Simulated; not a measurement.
# Ba4Bi4Zn2, r2SCAN: a self-consistent calculation at fixed positions

Program: an electronic-structure code (development build), plane waves with its own PAW datasets. The cell is a known structure type with other elements put in, then strained and with its atoms displaced. It was generated, and needn't be a real material.

## Input

Lengths are in Å, energies in eV and positions fractional. Keys for the starting density, mixing and convergence are left out.

```yaml
crystal:
  lattice:
    - [0.026544, 0.027379, 6.777524]
    - [7.101484, -3.53361, 3.401568]
    - [7.047373, 3.479438, -3.347664]
  atoms:
    - { symbol: Ba, position: [0.287857, 0.085458, 0.607576] }
    - { symbol: Ba, position: [0.685784, 0.994467, 0.328511] }
    - { symbol: Ba, position: [0.199941, 0.680934, 0.084213] }
    - { symbol: Ba, position: [0.815552, 0.317561, 0.964403] }
    - { symbol: Bi, position: [0.340509, 0.828623, 0.420957] }
    - { symbol: Bi, position: [0.659694, 0.228216, 0.576037] }
    - { symbol: Bi, position: [0.127638, 0.474081, 0.820441] }
    - { symbol: Bi, position: [0.82233, 0.590457, 0.172675] }
    - { symbol: Zn, position: [0.227294, 0.485386, 0.473977] }
    - { symbol: Zn, position: [0.822958, 0.444006, 0.530316] }
kpoints:
  mp_grid: { grid: [4, 3, 3], shift: [0.0, 0.0, 0.0] }
magnetization:
  spin_polarized: false
scf:
  occupations: { method: cold, width: 0.0269 }
  lower_state_search: "off"
hamiltonian:
  pseudopotentials: { kind: paw }
  xc: r2scan
basis:
  ecutwfc: 500
```

## Result

- Free energy: -80159.1828 eV per cell, -8015.9183 eV per atom (its zero depends on the PAW datasets)
- Energy extrapolated to zero smearing: -80159.1828 eV per cell
- Valence electrons: 124
- k-points at the start of the run: 19
- Spin: not polarised

Electrons near each atom are the smooth valence density's integral over a sphere (radii in Å: Ba 1.40, Bi 1.40, Zn 1.40). The spheres may overlap, only waves up to 11 Å⁻¹ are summed, and the values aren't ionic charges.

| Atom | Electrons |
|---|---|
| Ba 1 | 7.45 |
| Ba 2 | 7.37 |
| Ba 3 | 7.43 |
| Ba 4 | 7.40 |
| Bi 5 | 13.07 |
| Bi 6 | 13.24 |
| Bi 7 | 13.03 |
| Bi 8 | 13.14 |
| Zn 9 | 11.54 |
| Zn 10 | 11.34 |

Long-wave Fourier components of the smooth valence density, as its integral over the cell times exp(-iG·r), in electrons:

| h k l | d, Å | Re | Im |
|---|---|---|---|
| 0 1 1 | 7.074 | 16.5 | 4.58 |
| 0 1 0 | 6.323 | -29.2 | -4.87 |
| 0 0 1 | 6.283 | -28.2 | -3.72 |
| 1 1 0 | 6.131 | -6.84 | -1.24 |
| 1 0 -1 | 6.094 | 9.76 | 0.48 |
| 1 0 0 | 4.902 | 7.22 | 0.44 |
| 1 1 -1 | 4.863 | 0.13 | 2.48 |
| 1 1 1 | 4.030 | -10.8 | 2.48 |
| 1 -1 -1 | 4.029 | 17.0 | 4.05 |
| 1 2 0 | 4.028 | 21.2 | -7.78 |
| 1 0 -2 | 3.987 | -23.4 | -2.65 |
| 0 2 1 | 3.932 | -13.3 | -11.3 |
| 0 1 2 | 3.904 | -14.8 | -6.05 |
| 1 2 1 | 3.885 | -1.56 | -0.29 |

This state isn't known to be the ground state.
